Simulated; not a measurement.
# Nd2Cr2Sb2O2, r2SCAN: a self-consistent calculation at fixed positions

Program: an electronic-structure code (development build), plane waves with its own PAW datasets. The cell is a known structure type with other elements put in, then strained and with its atoms displaced. It was generated, and needn't be a real material.

## Input

Lengths are in Å, energies in eV and positions fractional. Keys for the starting density, mixing and convergence are left out.

```yaml
crystal:
  lattice:
    - [4.114542, -0.052558, -0.091738]
    - [-0.052558, 4.071829, -0.012176]
    - [-0.205104, -0.027222, 9.197954]
  atoms:
    - { symbol: Nd, position: [0.244946, 0.238747, 0.147167] }
    - { symbol: Nd, position: [0.787658, 0.756128, 0.857987] }
    - { symbol: Cr, position: [0.719211, 0.199485, 0.490335] }
    - { symbol: Cr, position: [0.233919, 0.744979, 0.498743] }
    - { symbol: Sb, position: [0.277508, 0.271236, 0.639965] }
    - { symbol: Sb, position: [0.703959, 0.860511, 0.293517] }
    - { symbol: O, position: [0.766321, 0.291478, 0.990101] }
    - { symbol: O, position: [0.266584, 0.713968, 0.010961] }
kpoints:
  mp_grid: { grid: [5, 5, 2], shift: [0.0, 0.0, 0.5] }
magnetization:
  spin_polarized: false
scf:
  occupations: { method: fermi_dirac }
  lower_state_search: standard
hamiltonian:
  pseudopotentials: { kind: paw }
  xc: r2scan
basis:
  ecutwfc: 500
```

## Result

- Free energy: -35588.9870 eV per cell, -4448.6234 eV per atom (its zero depends on the PAW datasets)
- Energy extrapolated to zero smearing: -35588.5859 eV per cell
- Valence electrons: 98
- k-points at the start of the run: 25
- Spin: not polarised

Electrons near each atom are the smooth valence density's integral over a sphere (radii in Å: Nd 1.40, Cr 1.40, Sb 1.40, O 0.95). The spheres may overlap, only waves up to 11 Å⁻¹ are summed, and the values aren't ionic charges.

| Atom | Electrons |
|---|---|
| Nd 1 | 11.56 |
| Nd 2 | 11.46 |
| Cr 3 | 13.69 |
| Cr 4 | 13.47 |
| Sb 5 | 13.62 |
| Sb 6 | 13.51 |
| O 7 | 5.65 |
| O 8 | 5.65 |

Long-wave Fourier components of the smooth valence density, as its integral over the cell times exp(-iG·r), in electrons:

| h k l | d, Å | Re | Im |
|---|---|---|---|
| 0 0 1 | 9.191 | -12.1 | -3.93 |
| 0 0 2 | 4.596 | 17.0 | -3.76 |
| 1 0 0 | 4.110 | -3.75 | -0.69 |
| 0 1 0 | 4.071 | 7.20 | -1.88 |
| 1 0 -1 | 3.816 | -0.26 | 1.10 |
| 0 1 -1 | 3.731 | -8.71 | 12.1 |
| 0 1 1 | 3.713 | -2.98 | -3.81 |
| 1 0 1 | 3.691 | 8.94 | 7.02 |
| 1 0 -2 | 3.134 | 30.1 | -7.03 |
| 0 0 3 | 3.064 | -7.45 | 9.22 |
| 0 1 -2 | 3.058 | 18.7 | -7.63 |
| 0 1 2 | 3.037 | -27.4 | 1.09 |
| 1 0 2 | 2.998 | -26.4 | -3.97 |
| 1 -1 0 | 2.931 | -0.93 | 6.71 |

This state isn't known to be the ground state.
